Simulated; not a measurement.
# LaO4BrBi2, a composed functional: a self-consistent calculation at fixed positions

Program: an electronic-structure code (development build), plane waves with its own PAW datasets. The cell is a known structure type with other elements put in, then strained and with its atoms displaced. It was generated, and needn't be a real material.

## Input

Lengths are in Å, energies in eV and positions fractional. Keys for the starting density, mixing and convergence are left out.

```yaml
crystal:
  lattice:
    - [3.778229, 0.003496, -0.00808]
    - [0.003496, 3.752187, -0.002291]
    - [-0.01907, -0.005407, 8.897674]
  atoms:
    - { symbol: La, position: [0.001813, 0.006192, 0.004029] }
    - { symbol: O, position: [0.496678, 0.997806, 0.84682] }
    - { symbol: O, position: [0.991296, 0.492763, 0.842409] }
    - { symbol: O, position: [0.491228, 0.002918, 0.151859] }
    - { symbol: O, position: [0.994308, 0.505248, 0.159406] }
    - { symbol: Br, position: [0.994852, 0.000113, 0.502109] }
    - { symbol: Bi, position: [0.50311, 0.497918, 0.72543] }
    - { symbol: Bi, position: [0.504944, 0.50452, 0.272809] }
kpoints:
  mp_grid: { grid: [5, 5, 2], shift: [0.5, 0.0, 0.0] }
magnetization:
  spin_polarized: false
scf:
  occupations: { method: fermi_dirac }
  lower_state_search: "off"
hamiltonian:
  pseudopotentials: { kind: paw }
  xc: { exchange: r2scan, correlation: pbesol }
basis:
  ecutwfc: 500
```

## Result

- Free energy: -36210.9189 eV per cell, -4526.3649 eV per atom (its zero depends on the PAW datasets)
- Energy extrapolated to zero smearing: -36210.9189 eV per cell
- Valence electrons: 72
- k-points at the start of the run: 26
- Spin: not polarised

Electrons near each atom are the smooth valence density's integral over a sphere (radii in Å: La 1.40, O 0.95, Br 1.40, Bi 1.40). The spheres may overlap, only waves up to 11 Å⁻¹ are summed, and the values aren't ionic charges.

| Atom | Electrons |
|---|---|
| La 1 | 8.58 |
| O 2 | 5.85 |
| O 3 | 5.86 |
| O 4 | 5.88 |
| O 5 | 5.88 |
| Br 6 | 6.18 |
| Bi 7 | 12.87 |
| Bi 8 | 12.89 |

Long-wave Fourier components of the smooth valence density, as its integral over the cell times exp(-iG·r), in electrons:

| h k l | d, Å | Re | Im |
|---|---|---|---|
| 0 0 1 | 8.898 | 12.3 | -0.17 |
| 0 0 2 | 4.449 | -17.0 | -0.65 |
| 1 0 0 | 3.778 | -9.30 | 0.62 |
| 0 1 0 | 3.752 | -9.28 | -0.16 |
| 1 0 -1 | 3.483 | 4.14 | -0.06 |
| 1 0 1 | 3.472 | 3.91 | -0.34 |
| 0 1 -1 | 3.459 | 4.07 | -0.25 |
| 0 1 1 | 3.456 | 5.17 | -0.28 |
| 0 0 3 | 2.966 | -9.76 | -0.03 |
| 1 0 -2 | 2.886 | 20.5 | -0.30 |
| 1 0 2 | 2.874 | 19.9 | -0.39 |
| 0 1 -2 | 2.870 | 21.3 | -0.07 |
| 0 1 2 | 2.866 | 21.4 | -0.40 |
| 1 1 0 | 2.665 | 2.43 | -1.27 |

This state isn't known to be the ground state.
